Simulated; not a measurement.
# Ru8Sr2, a composed functional: a self-consistent calculation at fixed positions

Program: an electronic-structure code (development build), plane waves with its own PAW datasets. The system is an isolated atom, molecule or cluster in a periodic box.

## Input

Lengths are in Å, energies in eV and positions fractional. Keys for the starting density, mixing and convergence are left out.

```yaml
crystal:
  lattice:
    - [12.66991, 0.0, 0.0]
    - [0.0, 14.991572, 0.0]
    - [0.0, 0.0, 15.171295]
  atoms:
    - { symbol: Ru, position: [0.503705263, 0.500589622, 0.480020108] }
    - { symbol: Ru, position: [0.488907291, 0.456501322, 0.31792768] }
    - { symbol: Ru, position: [0.386931166, 0.361530973, 0.52107533] }
    - { symbol: Ru, position: [0.610771364, 0.634206116, 0.443455893] }
    - { symbol: Ru, position: [0.401472937, 0.401579287, 0.68207232] }
    - { symbol: Ru, position: [0.619304762, 0.678260926, 0.60415823] }
    - { symbol: Sr, position: [0.396686206, 0.674916889, 0.528966182] }
    - { symbol: Ru, position: [0.514056546, 0.540818063, 0.644263323] }
    - { symbol: Sr, position: [0.615437855, 0.360043173, 0.596919254] }
    - { symbol: Ru, position: [0.380695238, 0.321739074, 0.356601646] }
kpoints:
  mp_grid: { grid: [1, 1, 1], shift: [0.0, 0.0, 0.0] }
magnetization:
  spin_polarized: false
scf:
  occupations: { method: fermi_dirac }
  lower_state_search: "off"
hamiltonian:
  pseudopotentials: { kind: paw }
  xc: { exchange: { slater: 0.75, rpbe: 0.25 }, correlation: vwn5 }
basis:
  ecutwfc: 420
```

## Result

- Free energy: -53359.6789 eV per cell, -5335.9679 eV per atom (its zero depends on the PAW datasets)
- Energy extrapolated to zero smearing: -53359.1836 eV per cell
- Valence electrons: 148
- k-points at the start of the run: 1
- Spin: not polarised

Electrons near each atom are the smooth valence density's integral over a sphere (radii in Å: Ru 1.40, Sr 1.40). The spheres may overlap, only waves up to 11 Å⁻¹ are summed, and the values aren't ionic charges.

| Atom | Electrons |
|---|---|
| Ru 1 | 15.04 |
| Ru 2 | 14.76 |
| Ru 3 | 14.87 |
| Ru 4 | 14.87 |
| Ru 5 | 14.85 |
| Ru 6 | 14.86 |
| Sr 7 | 8.08 |
| Ru 8 | 14.96 |
| Sr 9 | 8.06 |
| Ru 10 | 14.76 |

Long-wave Fourier components of the smooth valence density, as its integral over the cell times exp(-iG·r), in electrons:

| h k l | d, Å | Re | Im |
|---|---|---|---|
| 0 0 1 | 15.171 | -108 | 11.3 |
| 0 1 0 | 14.992 | -104 | -8.46 |
| 1 0 0 | 12.670 | -120 | -8.03 |
| 0 1 1 | 10.664 | 63.5 | -9.12 |
| 0 1 -1 | 10.664 | 83.5 | 7.66 |
| 1 0 1 | 9.725 | 80.7 | -6.02 |
| 1 0 -1 | 9.725 | 92.6 | 10.5 |
| 1 1 0 | 9.677 | 56.8 | 11.5 |
| 1 -1 0 | 9.677 | 117 | -1.05 |
| 1 1 1 | 8.159 | -31.4 | 7.40 |
| 1 1 -1 | 8.159 | -48.0 | -7.79 |
| 1 -1 1 | 8.159 | -90.6 | 2.34 |
| 1 -1 -1 | 8.159 | -75.0 | -6.26 |
| 0 0 2 | 7.586 | 28.1 | -15.6 |

This state isn't known to be the ground state.
